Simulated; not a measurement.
# Tm4N4, r2SCAN: a self-consistent calculation at fixed positions

Program: an electronic-structure code (development build), plane waves with its own PAW datasets. The cell is strained, with displaced atoms. It was generated, and needn't be a real material.

## Input

Lengths are in Å, energies in eV and positions fractional. Keys for the starting density, mixing and convergence are left out.

```yaml
crystal:
  lattice:
    - [-2.488602, 2.445336, 4.900418]
    - [2.442383, -2.419761, 4.864521]
    - [2.441554, 2.40861, -0.005161]
  atoms:
    - { symbol: Tm, position: [0.011091, 0.01198, 0.016388] }
    - { symbol: Tm, position: [0.995224, 0.503176, 0.52557] }
    - { symbol: Tm, position: [0.508749, 0.017465, 0.468102] }
    - { symbol: Tm, position: [0.491326, 0.50496, 0.980655] }
    - { symbol: "N", position: [0.257583, 0.237349, 0.993141] }
    - { symbol: "N", position: [0.237212, 0.785722, 0.504441] }
    - { symbol: "N", position: [0.758962, 0.230407, 0.488537] }
    - { symbol: "N", position: [0.747039, 0.759675, 0.98285] }
kpoints:
  mp_grid: { grid: [3, 3, 5], shift: [0.0, 0.0, 0.0] }
magnetization:
  spin_polarized: false
scf:
  occupations: { method: fermi_dirac, width: 0.0371 }
  lower_state_search: standard
hamiltonian:
  pseudopotentials: { kind: paw }
  xc: r2scan
basis:
  ecutwfc: 500
```

## Result

- Free energy: -53238.3298 eV per cell, -6654.7912 eV per atom (its zero depends on the PAW datasets)
- Energy extrapolated to zero smearing: -53238.2271 eV per cell
- Valence electrons: 112
- k-points at the start of the run: 23
- Spin: not polarised

Electrons near each atom are the smooth valence density's integral over a sphere (radii in Å: Tm 1.40, N 1.02). The spheres may overlap, only waves up to 11 Å⁻¹ are summed, and the values aren't ionic charges.

| Atom | Electrons |
|---|---|
| Tm 1 | 21.04 |
| Tm 2 | 20.88 |
| Tm 3 | 21.01 |
| Tm 4 | 20.87 |
| N 5 | 4.84 |
| N 6 | 4.79 |
| N 7 | 4.83 |
| N 8 | 4.76 |

Long-wave Fourier components of the smooth valence density, as its integral over the cell times exp(-iG·r), in electrons:

| h k l | d, Å | Re | Im |
|---|---|---|---|
| 1 0 0 | 5.677 | 0.34 | -0.77 |
| 0 1 0 | 5.622 | 2.14 | -2.76 |
| 1 1 0 | 4.882 | -0.01 | 0.33 |
| 1 -1 0 | 3.463 | 0.18 | -0.90 |
| 0 0 1 | 3.429 | 0.35 | 0.07 |
| 2 1 0 | 2.958 | -1.00 | -8.54 |
| 1 0 -1 | 2.952 | -1.08 | -5.35 |
| 0 1 1 | 2.940 | -1.68 | -8.31 |
| 1 2 0 | 2.934 | 1.39 | 0.62 |
| 1 0 1 | 2.919 | -0.65 | -1.17 |
| 0 1 -1 | 2.916 | 0.60 | 9.69 |
| 2 0 0 | 2.838 | 47.2 | -1.18 |
| 0 2 0 | 2.811 | 47.2 | -6.61 |
| 1 1 -1 | 2.810 | 46.0 | -4.02 |

This state isn't known to be the ground state.
